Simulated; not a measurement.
# V2F6K2, r2SCAN: a self-consistent calculation at fixed positions

Program: an electronic-structure code (development build), plane waves with its own PAW datasets. The cell is a known structure type with other elements put in, at an estimated volume. It was generated, and needn't be a real material.

## Input

Lengths are in Å, energies in eV and positions fractional. Keys for the starting density, mixing and convergence are left out.

```yaml
crystal:
  lattice:
    - [4.22433667, 0.0, 0.0]
    - [0.0, 4.22433667, 0.0]
    - [0.0, 0.0, 8.44867335]
  atoms:
    - { symbol: V, position: [0.0, 0.0, 0.0], spin: 3.0 }
    - { symbol: V, position: [0.0, 0.0, 0.5], spin: -3.0 }
    - { symbol: F, position: [0.5, 0.0, 0.0] }
    - { symbol: F, position: [0.5, 0.0, 0.5] }
    - { symbol: F, position: [0.0, 0.5, 0.0] }
    - { symbol: F, position: [0.0, 0.5, 0.5] }
    - { symbol: F, position: [0.0, 0.0, 0.25] }
    - { symbol: F, position: [0.0, 0.0, 0.75] }
    - { symbol: K, position: [0.5, 0.5, 0.25] }
    - { symbol: K, position: [0.5, 0.5, 0.75] }
kpoints:
  mp_grid: { grid: [4, 4, 2], shift: [0.0, 0.0, 0.5] }
magnetization:
  spin_polarized: true
scf:
  occupations: { method: gaussian, width: 0.0469 }
hamiltonian:
  pseudopotentials: { kind: paw }
  xc: r2scan
basis:
  ecutwfc: 500
```

## Result

- Free energy: -13790.9809 eV per cell, -1379.0981 eV per atom (its zero depends on the PAW datasets)
- Energy extrapolated to zero smearing: -13790.9809 eV per cell
- Valence electrons: 86
- k-points at the start of the run: 6
- Spin: collinear
- Total spin moment of the cell: about 0.0 μB

Electrons near each atom are the smooth valence density's integral over a sphere (radii in Å: V 1.40, F 0.96, K 1.40). The spheres may overlap, only waves up to 11 Å⁻¹ are summed, and the values aren't ionic charges. The spin moments are the program's own, from other spheres that don't overlap.

| Atom | Electrons | Spin moment, μB |
|---|---|---|
| V 1 | 12.11 | 2.30 |
| V 2 | 12.11 | -2.30 |
| F 3 | 6.75 | 0.03 |
| F 4 | 6.75 | -0.03 |
| F 5 | 6.75 | 0.03 |
| F 6 | 6.75 | -0.03 |
| F 7 | 6.74 | 0.00 |
| F 8 | 6.74 | 0.00 |
| K 9 | 7.80 | 0.00 |
| K 10 | 7.80 | 0.00 |

Long-wave Fourier components of the smooth valence density, as its integral over the cell times exp(-iG·r), in electrons:

| h k l | d, Å | Re | Im |
|---|---|---|---|
| 0 0 2 | 4.224 | 19.8 | 0.00 |
| 0 1 0 | 4.224 | 19.8 | 0.00 |
| 1 0 0 | 4.224 | 19.8 | 0.00 |
| 0 1 2 | 2.987 | 15.7 | 0.00 |
| 0 1 -2 | 2.987 | 15.7 | 0.00 |
| 1 0 2 | 2.987 | 15.7 | 0.00 |
| 1 0 -2 | 2.987 | 15.7 | 0.00 |
| 1 1 0 | 2.987 | 15.7 | 0.00 |
| 1 -1 0 | 2.987 | 15.7 | 0.00 |
| 1 1 2 | 2.439 | -22.7 | 0.00 |
| 1 1 -2 | 2.439 | -22.7 | 0.00 |
| 1 -1 2 | 2.439 | -22.7 | 0.00 |
| 1 -1 -2 | 2.439 | -22.7 | 0.00 |
| 0 0 4 | 2.112 | 44.4 | 0.00 |

This state isn't known to be the ground state.
